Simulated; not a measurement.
# C8Ca4, a composed functional: a self-consistent calculation at fixed positions

Program: an electronic-structure code (development build), plane waves with its own PAW datasets. The cell matches entry 1540818 of the Crystallography Open Database, at 1.000 times its volume per atom.

## Input

Lengths are in Å, energies in eV and positions fractional. Keys for the starting density, mixing and convergence are left out.

```yaml
crystal:
  lattice:
    - [4.22033, 5.91999, 0.0]
    - [4.19967, -5.91999, 0.0]
    - [0.17186, 0.23337, -3.92933]
  atoms:
    - { symbol: C, position: [0.313, 0.061, 0.808] }
    - { symbol: C, position: [0.687, 0.939, 0.192] }
    - { symbol: Ca, position: [0.516, 0.234, 0.283] }
    - { symbol: Ca, position: [0.484, 0.766, 0.717] }
    - { symbol: Ca, position: [0.984, 0.766, 0.217] }
    - { symbol: Ca, position: [0.016, 0.234, 0.783] }
    - { symbol: C, position: [0.19, 0.942, 0.683] }
    - { symbol: C, position: [0.81, 0.058, 0.317] }
    - { symbol: C, position: [0.75, 0.43, 0.683] }
    - { symbol: C, position: [0.25, 0.57, 0.317] }
    - { symbol: C, position: [0.75, 0.57, 0.808] }
    - { symbol: C, position: [0.25, 0.43, 0.192] }
kpoints:
  mp_grid: { grid: [3, 3, 5], shift: [0.5, 0.5, 0.5] }
magnetization:
  spin_polarized: false
scf:
  occupations: { method: cold, width: 0.1657 }
  lower_state_search: "off"
hamiltonian:
  pseudopotentials: { kind: paw }
  xc:
    exchange: { pbe: { weight: 1.0, kappa: 1.1, mu: 0.1509 } }
    correlation: pbe
basis:
  ecutwfc: 420
```

## Result

- Free energy: -9174.7304 eV per cell, -764.5609 eV per atom (its zero depends on the PAW datasets)
- Energy extrapolated to zero smearing: -9174.7304 eV per cell
- Valence electrons: 72
- k-points at the start of the run: 23
- Spin: not polarised

Electrons near each atom are the smooth valence density's integral over a sphere (radii in Å: C 1.06, Ca 1.40). The spheres may overlap, only waves up to 11 Å⁻¹ are summed, and the values aren't ionic charges.

| Atom | Electrons |
|---|---|
| C 1 | 4.52 |
| C 2 | 4.52 |
| Ca 3 | 8.43 |
| Ca 4 | 8.43 |
| Ca 5 | 8.42 |
| Ca 6 | 8.42 |
| C 7 | 4.52 |
| C 8 | 4.52 |
| C 9 | 4.58 |
| C 10 | 4.58 |
| C 11 | 4.58 |
| C 12 | 4.58 |

Long-wave Fourier components of the smooth valence density, as its integral over the cell times exp(-iG·r), in electrons:

| h k l | d, Å | Re | Im |
|---|---|---|---|
| 0 1 0 | 6.856 | 3.80 | 0.00 |
| 1 0 0 | 6.851 | -0.14 | 0.00 |
| 1 1 0 | 4.206 | -0.17 | 0.00 |
| 0 0 1 | 3.929 | -0.65 | 0.00 |
| 1 -2 0 | 3.569 | 0.11 | 0.00 |
| 2 -1 0 | 3.567 | 7.49 | 0.00 |
| 1 0 1 | 3.516 | 4.91 | 0.00 |
| 0 2 0 | 3.428 | -9.81 | 0.00 |
| 2 0 0 | 3.425 | 5.51 | 0.00 |
| 0 1 1 | 3.411 | 0.05 | 0.00 |
| 0 1 -1 | 3.408 | -0.10 | 0.00 |
| 1 -1 1 | 3.365 | -1.40 | 0.00 |
| 1 0 -1 | 3.310 | 1.65 | 0.00 |
| 1 -1 -1 | 3.186 | 7.25 | 0.00 |

This state isn't known to be the ground state.
